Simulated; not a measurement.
# Cl12Be6, PBE: a self-consistent calculation at fixed positions

Program: an electronic-structure code (development build), plane waves with its own PAW datasets. The cell is a slab in vacuum. It was generated, and needn't be a real material.

## Input

Lengths are in Å, energies in eV and positions fractional. Keys for the starting density, mixing and convergence are left out.

```yaml
crystal:
  lattice:
    - [5.329734, 0.0, 0.0]
    - [2.68074, 5.607934, 0.0]
    - [0.0, 0.0, 25.786778]
  atoms:
    - { symbol: Cl, position: [0.269188, 0.96776, 0.108317] }
    - { symbol: Cl, position: [0.440662, 0.540853, 0.285154] }
    - { symbol: Cl, position: [0.672184, 0.129552, 0.470504] }
    - { symbol: Cl, position: [0.969106, 0.612893, 0.070814] }
    - { symbol: Cl, position: [0.219553, 0.173257, 0.248961] }
    - { symbol: Cl, position: [0.429962, 0.758557, 0.427535] }
    - { symbol: Cl, position: [0.504073, 0.414354, 0.160046] }
    - { symbol: Cl, position: [0.756282, 0.969959, 0.338918] }
    - { symbol: Cl, position: [0.962369, 0.561423, 0.520798] }
    - { symbol: Cl, position: [0.691055, 0.157253, 0.019739] }
    - { symbol: Cl, position: [0.920765, 0.757014, 0.199535] }
    - { symbol: Cl, position: [0.122366, 0.377042, 0.382688] }
    - { symbol: Be, position: [0.166181, 0.707353, 0.136555] }
    - { symbol: Be, position: [0.377018, 0.245617, 0.312473] }
    - { symbol: Be, position: [0.568098, 0.875779, 0.503817] }
    - { symbol: Be, position: [0.062679, 0.910225, 0.044225] }
    - { symbol: Be, position: [0.269191, 0.467335, 0.230953] }
    - { symbol: Be, position: [0.501589, 0.03349, 0.40775] }
kpoints:
  mp_grid: { grid: [4, 3, 1], shift: [0.0, 0.0, 0.0] }
magnetization:
  spin_polarized: false
scf:
  occupations: { method: fermi_dirac }
  lower_state_search: "off"
hamiltonian:
  pseudopotentials: { kind: paw }
  xc: pbe
basis:
  ecutwfc: 420
```

## Result

- Free energy: -13531.6816 eV per cell, -751.7601 eV per atom (its zero depends on the PAW datasets)
- Energy extrapolated to zero smearing: -13531.6816 eV per cell
- Valence electrons: 96
- k-points at the start of the run: 7
- Spin: not polarised

Electrons near each atom are the smooth valence density's integral over a sphere (radii in Å: Cl 1.28, Be 1.31). The spheres may overlap, only waves up to 11 Å⁻¹ are summed, and the values aren't ionic charges.

| Atom | Electrons |
|---|---|
| Cl 1 | 6.25 |
| Cl 2 | 6.36 |
| Cl 3 | 6.25 |
| Cl 4 | 6.20 |
| Cl 5 | 6.32 |
| Cl 6 | 6.23 |
| Cl 7 | 6.29 |
| Cl 8 | 6.24 |
| Cl 9 | 6.15 |
| Cl 10 | 6.21 |
| Cl 11 | 6.29 |
| Cl 12 | 6.20 |
| Be 13 | 2.38 |
| Be 14 | 2.26 |
| Be 15 | 1.54 |
| Be 16 | 1.84 |
| Be 17 | 2.76 |
| Be 18 | 2.20 |

Long-wave Fourier components of the smooth valence density, as its integral over the cell times exp(-iG·r), in electrons:

| h k l | d, Å | Re | Im |
|---|---|---|---|
| 0 0 1 | 25.787 | -6.67 | -55.1 |
| 0 0 2 | 12.893 | 6.45 | -2.31 |
| 0 0 3 | 8.596 | -6.36 | -14.5 |
| 0 0 4 | 6.447 | 5.72 | -2.62 |
| 0 1 0 | 5.608 | -1.57 | 0.81 |
| 0 1 1 | 5.480 | 2.66 | 1.19 |
| 0 1 -1 | 5.480 | 2.20 | -1.97 |
| 0 0 5 | 5.157 | -3.68 | -6.88 |
| 0 1 2 | 5.143 | 10.4 | 5.43 |
| 0 1 -2 | 5.143 | -1.33 | -3.05 |
| 1 1 0 | 4.819 | -6.61 | 15.7 |
| 1 0 0 | 4.809 | -1.10 | -0.73 |
| 1 1 1 | 4.737 | 17.5 | 3.41 |
| 1 1 -1 | 4.737 | 1.40 | 0.38 |

This state isn't known to be the ground state.
